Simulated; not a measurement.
# Au3In3Al3, r2SCAN: a self-consistent calculation at fixed positions

Program: an electronic-structure code (development build), plane waves with its own PAW datasets. The cell is a known structure type with other elements put in, then strained and with its atoms displaced. It was generated, and needn't be a real material.

## Input

Lengths are in Å, energies in eV and positions fractional. Keys for the starting density, mixing and convergence are left out.

```yaml
crystal:
  lattice:
    - [7.259825, -0.038358, 0.028138]
    - [-3.663132, 6.421604, -0.027632]
    - [0.015713, -0.008745, 3.994741]
  atoms:
    - { symbol: Au, position: [0.008641, 0.00462, 0.515746] }
    - { symbol: In, position: [0.252754, 0.005586, 0.99288] }
    - { symbol: In, position: [0.745203, 0.752394, 0.008984] }
    - { symbol: In, position: [0.996946, 0.237928, 0.992868] }
    - { symbol: Au, position: [0.336941, 0.669653, 0.000429] }
    - { symbol: Au, position: [0.664639, 0.33556, 0.01793] }
    - { symbol: Al, position: [0.582085, 0.0099, 0.510029] }
    - { symbol: Al, position: [0.417311, 0.405449, 0.503925] }
    - { symbol: Al, position: [0.02221, 0.59529, 0.487776] }
kpoints:
  mp_grid: { grid: [3, 3, 5], shift: [0.0, 0.0, 0.0] }
magnetization:
  spin_polarized: false
scf:
  occupations: { method: cold, width: 0.0203 }
  lower_state_search: "off"
hamiltonian:
  pseudopotentials: { kind: paw }
  xc: r2scan
basis:
  ecutwfc: 500
```

## Result

- Free energy: -57946.8181 eV per cell, -6438.5353 eV per atom (its zero depends on the PAW datasets)
- Energy extrapolated to zero smearing: -57946.8180 eV per cell
- Valence electrons: 105
- k-points at the start of the run: 23
- Spin: not polarised

Electrons near each atom are the smooth valence density's integral over a sphere (radii in Å: Au 1.40, In 1.40, Al 1.40). The spheres may overlap, only waves up to 11 Å⁻¹ are summed, and the values aren't ionic charges.

| Atom | Electrons |
|---|---|
| Au 1 | 18.14 |
| In 2 | 11.60 |
| In 3 | 11.54 |
| In 4 | 11.56 |
| Au 5 | 17.91 |
| Au 6 | 17.90 |
| Al 7 | 1.72 |
| Al 8 | 1.74 |
| Al 9 | 1.72 |

Long-wave Fourier components of the smooth valence density, as its integral over the cell times exp(-iG·r), in electrons:

| h k l | d, Å | Re | Im |
|---|---|---|---|
| 0 1 0 | 6.402 | 11.0 | -0.69 |
| 1 -1 0 | 6.343 | 10.8 | -0.29 |
| 1 0 0 | 6.287 | 8.58 | -0.91 |
| 0 0 1 | 3.995 | 38.8 | 0.09 |
| 1 -2 0 | 3.696 | 32.2 | -14.0 |
| 1 1 0 | 3.663 | 31.4 | -17.5 |
| 2 -1 0 | 3.630 | 30.4 | 15.2 |
| 0 1 -1 | 3.396 | -15.9 | -2.11 |
| 1 -1 1 | 3.394 | -17.2 | 2.26 |
| 0 1 1 | 3.383 | -16.4 | 2.96 |
| 1 0 1 | 3.379 | -15.5 | 3.26 |
| 1 -1 -1 | 3.367 | -14.6 | -0.90 |
| 1 0 -1 | 3.365 | -19.7 | -1.36 |
| 0 2 0 | 3.201 | -7.02 | -1.92 |

This state isn't known to be the ground state.
